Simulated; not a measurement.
# Si2Re2PrC, PBE: a self-consistent calculation at fixed positions

Program: an electronic-structure code (development build), plane waves with its own PAW datasets. The cell is a known structure type with other elements put in, at an estimated volume. It was generated, and needn't be a real material.

## Input

Lengths are in Å, energies in eV and positions fractional. Keys for the starting density, mixing and convergence are left out.

```yaml
crystal:
  lattice:
    - [4.20921, 0.0, 0.0]
    - [0.0, 4.20921, 0.0]
    - [0.0, 0.0, 5.403279]
  atoms:
    - { symbol: Si, position: [0.5, 0.5, 0.2788] }
    - { symbol: Si, position: [0.5, 0.5, 0.7212] }
    - { symbol: Re, position: [0.0, 0.5, 0.0] }
    - { symbol: Re, position: [0.5, 0.0, 0.0] }
    - { symbol: Pr, position: [0.0, 0.0, 0.5] }
    - { symbol: C, position: [0.0, 0.0, 0.0] }
kpoints:
  mp_grid: { grid: [4, 4, 4], shift: [0.5, 0.5, 0.5] }
magnetization:
  spin_polarized: false
scf:
  occupations: { method: fermi_dirac }
  lower_state_search: "off"
hamiltonian:
  pseudopotentials: { kind: paw }
  xc: pbe
basis:
  ecutwfc: 420
```

## Result

- Free energy: -30195.3250 eV per cell, -5032.5542 eV per atom (its zero depends on the PAW datasets)
- Energy extrapolated to zero smearing: -30195.1047 eV per cell
- Valence electrons: 55
- k-points at the start of the run: 6
- Spin: not polarised

Electrons near each atom are the smooth valence density's integral over a sphere (radii in Å: Si 1.40, Re 1.40, Pr 1.40, C 1.06). The spheres may overlap, only waves up to 11 Å⁻¹ are summed, and the values aren't ionic charges.

| Atom | Electrons |
|---|---|
| Si 1 | 3.67 |
| Si 2 | 3.67 |
| Re 3 | 13.92 |
| Re 4 | 13.92 |
| Pr 5 | 10.44 |
| C 6 | 4.01 |

Long-wave Fourier components of the smooth valence density, as its integral over the cell times exp(-iG·r), in electrons:

| h k l | d, Å | Re | Im |
|---|---|---|---|
| 0 0 1 | 5.403 | 17.2 | 0.00 |
| 0 1 0 | 4.209 | 6.97 | 0.00 |
| 1 0 0 | 4.209 | 6.97 | 0.00 |
| 0 1 1 | 3.321 | -3.33 | 0.00 |
| 0 1 -1 | 3.321 | -3.33 | 0.00 |
| 1 0 1 | 3.321 | -3.33 | 0.00 |
| 1 0 -1 | 3.321 | -3.33 | 0.00 |
| 1 1 0 | 2.976 | -6.47 | 0.00 |
| 1 -1 0 | 2.976 | -6.47 | 0.00 |
| 0 0 2 | 2.702 | 19.7 | 0.00 |
| 1 1 1 | 2.607 | -16.5 | 0.00 |
| 1 1 -1 | 2.607 | -16.5 | 0.00 |
| 1 -1 1 | 2.607 | -16.5 | 0.00 |
| 1 -1 -1 | 2.607 | -16.5 | 0.00 |

This state isn't known to be the ground state.
